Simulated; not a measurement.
# Cm2O4, PBE +U: a self-consistent calculation at fixed positions

Program: an electronic-structure code (development build), plane waves with its own PAW datasets. The cell is strained, with displaced atoms. It was generated, and needn't be a real material.

## Input

Lengths are in Å, energies in eV and positions fractional. Keys for the starting density, mixing and convergence are left out.

```yaml
crystal:
  lattice:
    - [-2.719061, 0.011508, 2.735872]
    - [2.647571, -0.013353, 2.664382]
    - [-0.024862, 5.430069, -0.001845]
  atoms:
    - { symbol: Cm, position: [0.982643, 0.999908, 0.034042], spin: 7, spin_axis: [-0.31859, 0.89362, 0.31614] }
    - { symbol: Cm, position: [0.507596, 0.466031, 0.540007], spin: 7, spin_axis: [-0.3119, -0.89522, 0.31826] }
    - { symbol: O, position: [0.951081, 0.42567, 0.204306] }
    - { symbol: O, position: [0.559125, 0.051648, 0.721265] }
    - { symbol: O, position: [0.97917, 0.470474, 0.718336] }
    - { symbol: O, position: [0.448764, 0.965108, 0.238356] }
kpoints:
  mp_grid: { grid: [5, 5, 4], shift: [0.5, 0.5, 0.0] }
magnetization:
  noncollinear: true
  spin_orbit: false
scf:
  occupations: { method: fermi_dirac }
hamiltonian:
  pseudopotentials: { kind: paw }
  xc: pbe
  hubbard:
    projectors: all-electron-ortho-atomic
    sites: [{ species: Cm, l: f, u_eff: 2.23 }]
basis:
  ecutwfc: 420
```

## Result

- Free energy: -34660.7165 eV per cell, -5776.7861 eV per atom (its zero depends on the PAW datasets)
- Energy extrapolated to zero smearing: -34660.6738 eV per cell
- Valence electrons: 60
- k-points at the start of the run: 100
- Spin: spinor wavefunctions
- Total spin moment of the cell: about (-8.5, 0.1, 8.5) μB

Electrons near each atom are the smooth valence density's integral over a sphere (radii in Å: Cm 1.40, O 0.95). The spheres may overlap, only waves up to 11 Å⁻¹ are summed, and the values aren't ionic charges. The spin moments are the program's own, under a smooth weight round each atom that overlaps its neighbours', so an atom can show some of a neighbour's spin and they needn't add up to the total.

| Atom | Electrons | Spin moment (x, y, z), μB |
|---|---|---|
| Cm 1 | 15.95 | -3.99, 0.02, 4.02 |
| Cm 2 | 15.96 | -3.98, 0.05, 4.01 |
| O 3 | 5.86 | -0.27, 0.00, 0.27 |
| O 4 | 5.85 | -0.24, 0.00, 0.24 |
| O 5 | 5.74 | -0.11, 0.00, 0.12 |
| O 6 | 5.69 | -0.06, 0.00, 0.06 |

Eigenvalues of the Hubbard occupation matrices (spin and orbital together):

- Cm 1 5f: 0.01 0.03 0.03 0.04 0.06 0.08 0.12 0.71 0.95 0.97 0.98 0.99 0.99 0.99
- Cm 2 5f: 0.02 0.03 0.03 0.04 0.06 0.07 0.13 0.68 0.96 0.97 0.98 0.99 0.99 0.99

Long-wave Fourier components of the smooth valence density, as the integral over the cell of the density times exp(-iG·r), in electrons:

| h k l | d, Å | Re | Im |
|---|---|---|---|
| 0 0 1 | 5.430 | 0.00 | 0.54 |
| 1 0 0 | 3.857 | 0.30 | 4.28 |
| 0 1 0 | 3.756 | 0.49 | -6.17 |
| 1 0 1 | 3.154 | 18.0 | -3.62 |
| 1 0 -1 | 3.136 | 22.5 | 4.60 |
| 0 1 -1 | 3.099 | 16.5 | 7.11 |
| 0 1 1 | 3.079 | 20.0 | -3.19 |
| 0 0 2 | 2.715 | -0.21 | -13.7 |
| 1 1 0 | 2.699 | 2.99 | -1.38 |
| 1 -1 0 | 2.683 | -0.12 | -0.61 |
| 1 1 -1 | 2.418 | 6.28 | -1.13 |
| 1 1 1 | 2.416 | -5.56 | -1.82 |
| 1 -1 1 | 2.414 | 0.83 | 2.79 |
| 1 -1 -1 | 2.396 | -0.13 | 2.47 |

This state isn't known to be the ground state. An open f shell has many self-consistent states, and a run often ends in a higher one.
